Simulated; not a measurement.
# Ba3In2Cl2O5, PBE: a self-consistent calculation at fixed positions

Program: an electronic-structure code (development build), plane waves with its own PAW datasets. The cell is strained, with displaced atoms. It was generated, and needn't be a real material.

## Input

Lengths are in Å, energies in eV and positions fractional. Keys for the starting density, mixing and convergence are left out.

```yaml
crystal:
  lattice:
    - [-0.011756, 4.345668, 0.015171]
    - [4.338894, -0.011756, 0.017023]
    - [2.113477, 2.122315, -12.698227]
  atoms:
    - { symbol: Ba, position: [0.505369, 0.430303, 0.008528] }
    - { symbol: Ba, position: [0.28097, 0.303079, 0.311771] }
    - { symbol: Ba, position: [0.644821, 0.645465, 0.678236] }
    - { symbol: In, position: [0.052285, 0.145303, 0.805201] }
    - { symbol: In, position: [0.885164, 0.891099, 0.183814] }
    - { symbol: Cl, position: [0.217703, 0.237076, 0.602235] }
    - { symbol: Cl, position: [0.839671, 0.717465, 0.414763] }
    - { symbol: O, position: [0.595682, 0.101036, 0.83227] }
    - { symbol: O, position: [0.107664, 0.564305, 0.81824] }
    - { symbol: O, position: [0.471269, 0.896935, 0.183594] }
    - { symbol: O, position: [0.888607, 0.422233, 0.184769] }
    - { symbol: O, position: [0.034518, 0.955372, 0.984874] }
kpoints:
  mp_grid: { grid: [4, 4, 2], shift: [0.0, 0.0, 0.0] }
magnetization:
  spin_polarized: false
scf:
  occupations: { method: fermi_dirac }
  lower_state_search: "off"
hamiltonian:
  pseudopotentials: { kind: paw }
  xc: pbe
basis:
  ecutwfc: 420
```

## Result

- Free energy: -34049.6965 eV per cell, -2837.4747 eV per atom (its zero depends on the PAW datasets)
- Energy extrapolated to zero smearing: -34049.6767 eV per cell
- Valence electrons: 100
- k-points at the start of the run: 20
- Spin: not polarised

Electrons near each atom are the smooth valence density's integral over a sphere (radii in Å: Ba 1.40, In 1.40, Cl 1.28, O 0.95). The spheres may overlap, only waves up to 11 Å⁻¹ are summed, and the values aren't ionic charges.

| Atom | Electrons |
|---|---|
| Ba 1 | 7.31 |
| Ba 2 | 7.42 |
| Ba 3 | 7.40 |
| In 4 | 11.95 |
| In 5 | 11.98 |
| Cl 6 | 6.28 |
| Cl 7 | 6.24 |
| O 8 | 5.62 |
| O 9 | 5.67 |
| O 10 | 5.74 |
| O 11 | 5.64 |
| O 12 | 5.48 |

Long-wave Fourier components of the smooth valence density, as its integral over the cell times exp(-iG·r), in electrons:

| h k l | d, Å | Re | Im |
|---|---|---|---|
| 0 0 1 | 12.714 | 16.1 | 0.48 |
| 0 0 2 | 6.357 | -22.8 | -1.01 |
| 1 0 0 | 4.288 | 13.6 | 2.62 |
| 0 1 0 | 4.282 | 6.30 | -3.66 |
| 1 0 1 | 4.278 | 10.9 | 2.91 |
| 0 1 1 | 4.271 | 18.2 | -2.99 |
| 0 0 3 | 4.238 | -14.6 | 1.32 |
| 1 0 -1 | 3.878 | -3.98 | 0.94 |
| 0 1 -1 | 3.875 | -2.64 | -0.01 |
| 1 0 2 | 3.856 | 0.10 | 3.20 |
| 0 1 2 | 3.850 | 3.34 | 2.69 |
| 1 0 -2 | 3.315 | -11.7 | -6.56 |
| 0 1 -2 | 3.314 | -10.5 | 2.45 |
| 1 0 3 | 3.292 | -8.09 | -9.80 |

This state isn't known to be the ground state.
